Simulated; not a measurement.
# Pr2O2I2, r2SCAN: a self-consistent calculation at fixed positions

Program: an electronic-structure code (development build), plane waves with its own PAW datasets. The cell is a known structure type with other elements put in, at an estimated volume. It was generated, and needn't be a real material.

## Input

Lengths are in Å, energies in eV and positions fractional. Keys for the starting density, mixing and convergence are left out.

```yaml
crystal:
  lattice:
    - [4.263948, 0.0, 0.0]
    - [0.0, 4.263948, 0.0]
    - [0.0, 0.0, 7.828299]
  atoms:
    - { symbol: Pr, position: [0.25, 0.25, 0.15763] }
    - { symbol: Pr, position: [0.75, 0.75, 0.84237] }
    - { symbol: O, position: [0.75, 0.25, 0.0] }
    - { symbol: O, position: [0.25, 0.75, 0.0] }
    - { symbol: I, position: [0.25, 0.25, 0.64087] }
    - { symbol: I, position: [0.75, 0.75, 0.35913] }
kpoints:
  mp_grid: { grid: [4, 4, 3], shift: [0.0, 0.0, 0.0] }
magnetization:
  spin_polarized: false
scf:
  occupations: { method: fermi_dirac }
  lower_state_search: standard
hamiltonian:
  pseudopotentials: { kind: paw }
  xc: r2scan
basis:
  ecutwfc: 500
```

## Result

- Free energy: -30099.4986 eV per cell, -5016.5831 eV per atom (its zero depends on the PAW datasets)
- Energy extrapolated to zero smearing: -30099.1433 eV per cell
- Valence electrons: 72
- k-points at the start of the run: 26 (the crystal's symmetry wasn't imposed)
- Spin: not polarised

Electrons near each atom are the smooth valence density's integral over a sphere (radii in Å: Pr 1.40, O 0.95, I 1.40). The spheres may overlap, only waves up to 11 Å⁻¹ are summed, and the values aren't ionic charges.

| Atom | Electrons |
|---|---|
| Pr 1 | 10.30 |
| Pr 2 | 10.30 |
| O 3 | 5.66 |
| O 4 | 5.66 |
| I 5 | 15.17 |
| I 6 | 15.17 |

Long-wave Fourier components of the smooth valence density, as its integral over the cell times exp(-iG·r), in electrons:

| h k l | d, Å | Re | Im |
|---|---|---|---|
| 0 0 1 | 7.828 | 4.18 | 0.00 |
| 0 0 2 | 3.914 | -0.47 | 0.00 |
| 0 1 1 | 3.744 | 6.48 | 0.00 |
| 0 1 -1 | 3.744 | -6.48 | 0.00 |
| 1 0 1 | 3.744 | 6.47 | 0.00 |
| 1 0 -1 | 3.744 | -6.47 | 0.00 |
| 1 1 0 | 3.015 | -22.4 | 0.00 |
| 1 -1 0 | 3.015 | 22.4 | 0.00 |
| 0 1 2 | 2.884 | -28.9 | 0.00 |
| 0 1 -2 | 2.884 | 28.9 | 0.00 |
| 1 0 2 | 2.884 | -28.9 | 0.00 |
| 1 0 -2 | 2.884 | 28.9 | 0.00 |
| 1 1 1 | 2.814 | 15.3 | 0.00 |
| 1 1 -1 | 2.814 | 15.3 | 0.00 |

This state isn't known to be the ground state.
